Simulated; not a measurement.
# S4Mo4GeI2La2, PBE: a self-consistent calculation at fixed positions

Program: an electronic-structure code (development build), plane waves with its own PAW datasets. The cell is a stack of two films. It was generated, and needn't be a real material.

## Input

Lengths are in Å, energies in eV and positions fractional. Keys for the starting density, mixing and convergence are left out.

```yaml
crystal:
  lattice:
    - [4.09962, 0.126323, -0.099907]
    - [1.94041, -3.384407, -0.118702]
    - [-0.574497, 0.456479, 22.310523]
  atoms:
    - { symbol: S, position: [0.681258, 0.267581, 0.163253] }
    - { symbol: S, position: [0.660133, 0.251323, 0.365731] }
    - { symbol: S, position: [0.682703, 0.249687, 0.074165] }
    - { symbol: S, position: [0.700619, 0.268186, 0.266293] }
    - { symbol: Mo, position: [0.030974, 0.599521, 0.020959] }
    - { symbol: Mo, position: [0.017514, 0.581749, 0.218864] }
    - { symbol: Mo, position: [0.347268, 0.918686, 0.122195] }
    - { symbol: Mo, position: [0.33178, 0.924487, 0.316549] }
    - { symbol: Ge, position: [0.49306, 0.562038, 0.699731] }
    - { symbol: I, position: [0.152004, 0.236664, 0.902493] }
    - { symbol: I, position: [0.856881, 0.896116, 0.494659] }
    - { symbol: La, position: [0.163002, 0.200237, 0.603598] }
    - { symbol: La, position: [0.853426, 0.887502, 0.787832] }
kpoints:
  mp_grid: { grid: [5, 5, 1], shift: [0.0, 0.5, 0.5] }
magnetization:
  spin_polarized: false
scf:
  occupations: { method: fermi_dirac }
  lower_state_search: "off"
hamiltonian:
  pseudopotentials: { kind: paw }
  xc: pbe
basis:
  ecutwfc: 420
```

## Result

- Free energy: -55251.7120 eV per cell, -4250.1317 eV per atom (its zero depends on the PAW datasets)
- Energy extrapolated to zero smearing: -55251.4928 eV per cell
- Valence electrons: 150
- k-points at the start of the run: 13
- Spin: not polarised

Electrons near each atom are the smooth valence density's integral over a sphere (radii in Å: S 1.32, Mo 1.40, Ge 1.40, I 1.40, La 1.40). The spheres may overlap, only waves up to 11 Å⁻¹ are summed, and the values aren't ionic charges.

| Atom | Electrons |
|---|---|
| S 1 | 6.07 |
| S 2 | 5.42 |
| S 3 | 5.87 |
| S 4 | 5.80 |
| Mo 5 | 12.37 |
| Mo 6 | 12.66 |
| Mo 7 | 12.72 |
| Mo 8 | 12.55 |
| Ge 9 | 12.90 |
| I 10 | 15.12 |
| I 11 | 15.11 |
| La 12 | 8.20 |
| La 13 | 8.23 |

Long-wave Fourier components of the smooth valence density, as its integral over the cell times exp(-iG·r), in electrons:

| h k l | d, Å | Re | Im |
|---|---|---|---|
| 0 0 1 | 22.275 | 11.1 | -16.3 |
| 0 0 2 | 11.137 | -8.82 | -11.5 |
| 0 0 3 | 7.425 | -1.59 | 3.81 |
| 0 0 4 | 5.569 | 6.01 | -0.85 |
| 0 0 5 | 4.455 | -26.6 | 0.86 |
| 0 0 6 | 3.712 | 8.03 | -7.47 |
| 1 0 0 | 3.619 | 12.0 | -7.33 |
| 1 0 -1 | 3.585 | 7.75 | -14.1 |
| 1 0 1 | 3.558 | 8.39 | -14.3 |
| 1 0 -2 | 3.466 | 18.5 | -5.48 |
| 0 1 0 | 3.440 | 5.39 | 3.40 |
| 0 1 -1 | 3.422 | -16.4 | 0.33 |
| 1 1 0 | 3.420 | -4.76 | 0.19 |
| 1 0 2 | 3.418 | 20.6 | 10.9 |

This state isn't known to be the ground state.
